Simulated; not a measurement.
# HBi, PBEsol: a self-consistent calculation at fixed positions

Program: an electronic-structure code (development build), plane waves with its own PAW datasets. The cell is a known structure type with other elements put in, at an estimated volume. It was generated, and needn't be a real material.

## Input

Lengths are in Å, energies in eV and positions fractional. Keys for the starting density, mixing and convergence are left out.

```yaml
crystal:
  lattice:
    - [3.298631, 0.0, 0.0]
    - [0.0, 3.298631, 0.0]
    - [0.0, 0.0, 3.298631]
  atoms:
    - { symbol: H, position: [0.0, 0.0, 0.0] }
    - { symbol: Bi, position: [0.5, 0.5, 0.5] }
kpoints:
  mp_grid: { grid: [6, 6, 6], shift: [0.5, 0.5, 0.5] }
magnetization:
  spin_polarized: false
scf:
  occupations: { method: cold, width: 0.0222 }
  lower_state_search: "off"
hamiltonian:
  pseudopotentials: { kind: paw }
  xc: pbesol
basis:
  ecutwfc: 420
```

## Result

- Free energy: -12256.3789 eV per cell, -6128.1894 eV per atom (its zero depends on the PAW datasets)
- Energy extrapolated to zero smearing: -12256.3785 eV per cell
- Valence electrons: 16
- k-points at the start of the run: 10
- Spin: not polarised

Electrons near each atom are the smooth valence density's integral over a sphere (radii in Å: H 0.66, Bi 1.40). The spheres may overlap, only waves up to 11 Å⁻¹ are summed, and the values aren't ionic charges.

| Atom | Electrons |
|---|---|
| H 1 | 0.50 |
| Bi 2 | 12.69 |

Long-wave Fourier components of the smooth valence density, as its integral over the cell times exp(-iG·r), in electrons:

| h k l | d, Å | Re | Im |
|---|---|---|---|
| 0 0 1 | 3.299 | -7.89 | 0.00 |
| 0 1 0 | 3.299 | -7.89 | 0.00 |
| 1 0 0 | 3.299 | -7.89 | 0.00 |
| 0 1 1 | 2.333 | 6.16 | 0.00 |
| 0 1 -1 | 2.333 | 6.16 | 0.00 |
| 1 0 1 | 2.333 | 6.16 | 0.00 |
| 1 0 -1 | 2.333 | 6.16 | 0.00 |
| 1 1 0 | 2.333 | 6.16 | 0.00 |
| 1 -1 0 | 2.333 | 6.16 | 0.00 |
| 1 1 1 | 1.905 | -3.66 | 0.00 |
| 1 1 -1 | 1.905 | -3.66 | 0.00 |
| 1 -1 1 | 1.905 | -3.66 | 0.00 |
| 1 -1 -1 | 1.905 | -3.66 | 0.00 |
| 0 0 2 | 1.649 | 3.15 | 0.00 |

This state isn't known to be the ground state.
